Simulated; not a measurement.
# F6Cs2MnK, PBE: a self-consistent calculation at fixed positions

Program: an electronic-structure code (development build), plane waves with its own PAW datasets. The cell is strained, with displaced atoms. It was generated, and needn't be a real material.

## Input

Lengths are in Å, energies in eV and positions fractional. Keys for the starting density, mixing and convergence are left out.

```yaml
crystal:
  lattice:
    - [0.011264, 6.216953, 0.03735]
    - [6.133298, 0.011264, 0.0054]
    - [3.068323, 3.08673, -4.494657]
  atoms:
    - { symbol: F, position: [0.227405, 0.215673, 0.556629] }
    - { symbol: F, position: [0.779002, 0.769568, 0.457257] }
    - { symbol: F, position: [0.209055, 0.203973, 0.991098] }
    - { symbol: F, position: [0.230496, 0.786817, 0.994874] }
    - { symbol: F, position: [0.784404, 0.788365, 0.000461] }
    - { symbol: F, position: [0.784881, 0.194067, 0.009021] }
    - { symbol: Cs, position: [0.264129, 0.751212, 0.498125] }
    - { symbol: Cs, position: [0.738757, 0.241916, 0.504213] }
    - { symbol: Mn, position: [0.003305, 0.994973, 0.017746] }
    - { symbol: K, position: [0.50541, 0.50502, 0.99886] }
kpoints:
  mp_grid: { grid: [4, 4, 4], shift: [0.5, 0.0, 0.5] }
magnetization:
  spin_polarized: false
scf:
  occupations: { method: fermi_dirac }
  lower_state_search: "off"
hamiltonian:
  pseudopotentials: { kind: paw }
  xc: pbe
basis:
  ecutwfc: 420
```

## Result

- Free energy: -21636.6290 eV per cell, -2163.6629 eV per atom (its zero depends on the PAW datasets)
- Energy extrapolated to zero smearing: -21636.4434 eV per cell
- Valence electrons: 84
- k-points at the start of the run: 32
- Spin: not polarised

Electrons near each atom are the smooth valence density's integral over a sphere (radii in Å: F 0.96, Cs 1.40, Mn 1.40, K 1.40). The spheres may overlap, only waves up to 11 Å⁻¹ are summed, and the values aren't ionic charges.

| Atom | Electrons |
|---|---|
| F 1 | 6.68 |
| F 2 | 6.70 |
| F 3 | 6.79 |
| F 4 | 6.72 |
| F 5 | 6.71 |
| F 6 | 6.74 |
| Cs 7 | 6.71 |
| Cs 8 | 6.71 |
| Mn 9 | 15.91 |
| K 10 | 7.94 |

Long-wave Fourier components of the smooth valence density, as its integral over the cell times exp(-iG·r), in electrons:

| h k l | d, Å | Re | Im |
|---|---|---|---|
| 1 0 0 | 5.150 | 12.2 | -0.08 |
| 1 0 1 | 5.092 | 14.5 | -1.56 |
| 0 1 0 | 5.078 | 15.4 | 1.09 |
| 0 1 1 | 5.070 | 14.4 | -0.39 |
| 0 0 1 | 4.516 | 21.5 | -0.53 |
| 1 1 1 | 4.374 | 22.8 | -2.65 |
| 1 -1 0 | 4.358 | 22.4 | 0.00 |
| 1 1 0 | 3.157 | 13.0 | -0.73 |
| 1 -1 -1 | 3.147 | 12.5 | 1.32 |
| 1 1 2 | 3.127 | 12.9 | -2.90 |
| 1 -1 1 | 3.125 | 12.9 | 0.69 |
| 2 0 1 | 3.108 | 13.0 | -2.54 |
| 0 2 1 | 3.067 | 14.0 | -1.74 |
| 1 0 -1 | 2.722 | 4.15 | 0.92 |

This state isn't known to be the ground state.
